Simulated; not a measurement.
# Sn2As4Zn2, a composed functional: a self-consistent calculation at fixed positions

Program: an electronic-structure code (development build), plane waves with its own PAW datasets. The cell is disordered. It was generated, and needn't be a real material.

## Input

Lengths are in Å, energies in eV and positions fractional. Keys for the starting density, mixing and convergence are left out.

```yaml
crystal:
  lattice:
    - [6.534407, 0.217423, 0.843611]
    - [-0.15813, 4.600607, 0.633949]
    - [0.321517, -1.160255, 6.654694]
  atoms:
    - { symbol: Sn, position: [0.003204, 0.962122, 0.269233] }
    - { symbol: Sn, position: [0.235327, 0.300608, 0.580632] }
    - { symbol: As, position: [0.678393, 0.263015, 0.652148] }
    - { symbol: As, position: [0.372012, 0.909039, 0.879697] }
    - { symbol: As, position: [0.913317, 0.763253, 0.734389] }
    - { symbol: As, position: [0.764483, 0.387597, 0.058315] }
    - { symbol: Zn, position: [0.314771, 0.42827, 0.138876] }
    - { symbol: Zn, position: [0.569254, 0.740956, 0.408642] }
kpoints:
  mp_grid: { grid: [3, 4, 3], shift: [0.5, 0.0, 0.5] }
magnetization:
  spin_polarized: false
scf:
  occupations: { method: fermi_dirac, width: 0.0149 }
  lower_state_search: "off"
hamiltonian:
  pseudopotentials: { kind: paw }
  xc: { exchange: r2scan, correlation: pbesol }
basis:
  ecutwfc: 500
```

## Result

- Free energy: -38233.2058 eV per cell, -4779.1507 eV per atom (its zero depends on the PAW datasets)
- Energy extrapolated to zero smearing: -38233.2044 eV per cell
- Valence electrons: 112
- k-points at the start of the run: 19
- Spin: not polarised

Electrons near each atom are the smooth valence density's integral over a sphere (radii in Å: Sn 1.40, As 1.40, Zn 1.40). The spheres may overlap, only waves up to 11 Å⁻¹ are summed, and the values aren't ionic charges.

| Atom | Electrons |
|---|---|
| Sn 1 | 12.01 |
| Sn 2 | 12.04 |
| As 3 | 13.76 |
| As 4 | 13.73 |
| As 5 | 13.68 |
| As 6 | 13.69 |
| Zn 7 | 10.92 |
| Zn 8 | 10.90 |

Long-wave Fourier components of the smooth valence density, as its integral over the cell times exp(-iG·r), in electrons:

| h k l | d, Å | Re | Im |
|---|---|---|---|
| 0 0 1 | 6.662 | -0.82 | 8.58 |
| 1 0 0 | 6.497 | -3.46 | 5.20 |
| 1 0 1 | 5.100 | -5.06 | -4.64 |
| 0 1 0 | 4.642 | -1.56 | -3.31 |
| 1 0 -1 | 4.304 | 4.51 | -0.09 |
| 0 1 -1 | 3.883 | -3.88 | -5.68 |
| 1 1 0 | 3.819 | 6.08 | -1.33 |
| 0 1 1 | 3.738 | -4.40 | 6.12 |
| 1 -1 0 | 3.737 | 7.16 | -9.77 |
| 1 -1 1 | 3.455 | -0.62 | -28.7 |
| 1 1 1 | 3.411 | 2.62 | -19.4 |
| 0 0 2 | 3.331 | -7.23 | -14.6 |
| 2 0 0 | 3.249 | -12.7 | 11.2 |
| 1 1 -1 | 3.223 | 13.0 | 2.44 |

This state isn't known to be the ground state.
